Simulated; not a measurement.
# Ni2H2O6N6, BLYP: a self-consistent calculation at fixed positions

Program: an electronic-structure code (development build), plane waves with its own PAW datasets. The cell is a known structure type with other elements put in, then strained and with its atoms displaced. It was generated, and needn't be a real material.

## Input

Lengths are in Å, energies in eV and positions fractional. Keys for the starting density, mixing and convergence are left out.

```yaml
crystal:
  lattice:
    - [6.696659, -0.032866, -0.017072]
    - [-3.376792, 5.81071, 0.000949]
    - [-0.014382, -0.007381, 5.646583]
  atoms:
    - { symbol: Ni, position: [0.66446, 0.331684, 0.292343] }
    - { symbol: Ni, position: [0.329502, 0.665986, 0.793754] }
    - { symbol: H, position: [0.665506, 0.331684, 0.661433] }
    - { symbol: H, position: [0.33362, 0.664968, 0.159144] }
    - { symbol: O, position: [0.863237, 0.727222, 0.05946] }
    - { symbol: O, position: [0.135876, 0.861158, 0.559215] }
    - { symbol: O, position: [0.273897, 0.136725, 0.059048] }
    - { symbol: O, position: [0.1391, 0.272833, 0.558265] }
    - { symbol: O, position: [0.861636, 0.134686, 0.055236] }
    - { symbol: O, position: [0.727977, 0.864449, 0.556983] }
    - { symbol: "N", position: [0.792851, 0.586645, 0.18479] }
    - { symbol: "N", position: [0.20754, 0.792266, 0.680247] }
    - { symbol: "N", position: [0.411141, 0.205227, 0.181264] }
    - { symbol: "N", position: [0.20659, 0.413057, 0.683484] }
    - { symbol: "N", position: [0.792338, 0.202892, 0.186274] }
    - { symbol: "N", position: [0.585136, 0.793261, 0.681156] }
kpoints:
  mp_grid: { grid: [3, 3, 3], shift: [0.5, 0.0, 0.0] }
magnetization:
  spin_polarized: false
scf:
  occupations: { method: fermi_dirac }
  lower_state_search: "off"
hamiltonian:
  pseudopotentials: { kind: paw }
  xc: blyp
basis:
  ecutwfc: 420
```

## Result

- Free energy: -17431.1331 eV per cell, -1089.4458 eV per atom (its zero depends on the PAW datasets)
- Energy extrapolated to zero smearing: -17430.8916 eV per cell
- Valence electrons: 104
- k-points at the start of the run: 14
- Spin: not polarised

Electrons near each atom are the smooth valence density's integral over a sphere (radii in Å: Ni 1.38, H 0.66, O 0.95, N 1.02). The spheres may overlap, only waves up to 11 Å⁻¹ are summed, and the values aren't ionic charges.

| Atom | Electrons |
|---|---|
| Ni 1 | 20.18 |
| Ni 2 | 20.24 |
| H 3 | 0.57 |
| H 4 | 0.57 |
| O 5 | 6.26 |
| O 6 | 6.31 |
| O 7 | 6.36 |
| O 8 | 6.27 |
| O 9 | 6.23 |
| O 10 | 6.24 |
| N 11 | 6.30 |
| N 12 | 6.42 |
| N 13 | 6.49 |
| N 14 | 6.34 |
| N 15 | 6.22 |
| N 16 | 6.26 |

Long-wave Fourier components of the smooth valence density, as its integral over the cell times exp(-iG·r), in electrons:

| h k l | d, Å | Re | Im |
|---|---|---|---|
| 1 -1 0 | 5.823 | -7.78 | -0.07 |
| 0 1 0 | 5.794 | -7.35 | -0.03 |
| 1 0 0 | 5.773 | -7.55 | -0.30 |
| 0 0 1 | 5.646 | -0.02 | -0.08 |
| 1 -1 -1 | 4.060 | 35.6 | -0.81 |
| 0 1 -1 | 4.049 | 35.6 | -1.05 |
| 1 0 -1 | 4.048 | -35.8 | 0.71 |
| 1 -1 1 | 4.047 | -35.7 | -1.64 |
| 0 1 1 | 4.038 | -35.6 | -1.60 |
| 1 0 1 | 4.025 | 35.8 | 1.72 |
| 1 -2 0 | 3.360 | 20.8 | 0.47 |
| 2 -1 0 | 3.348 | 20.8 | 0.79 |
| 1 1 0 | 3.332 | 20.7 | 1.11 |
| 2 -2 0 | 2.911 | -31.8 | -0.37 |

This state isn't known to be the ground state.
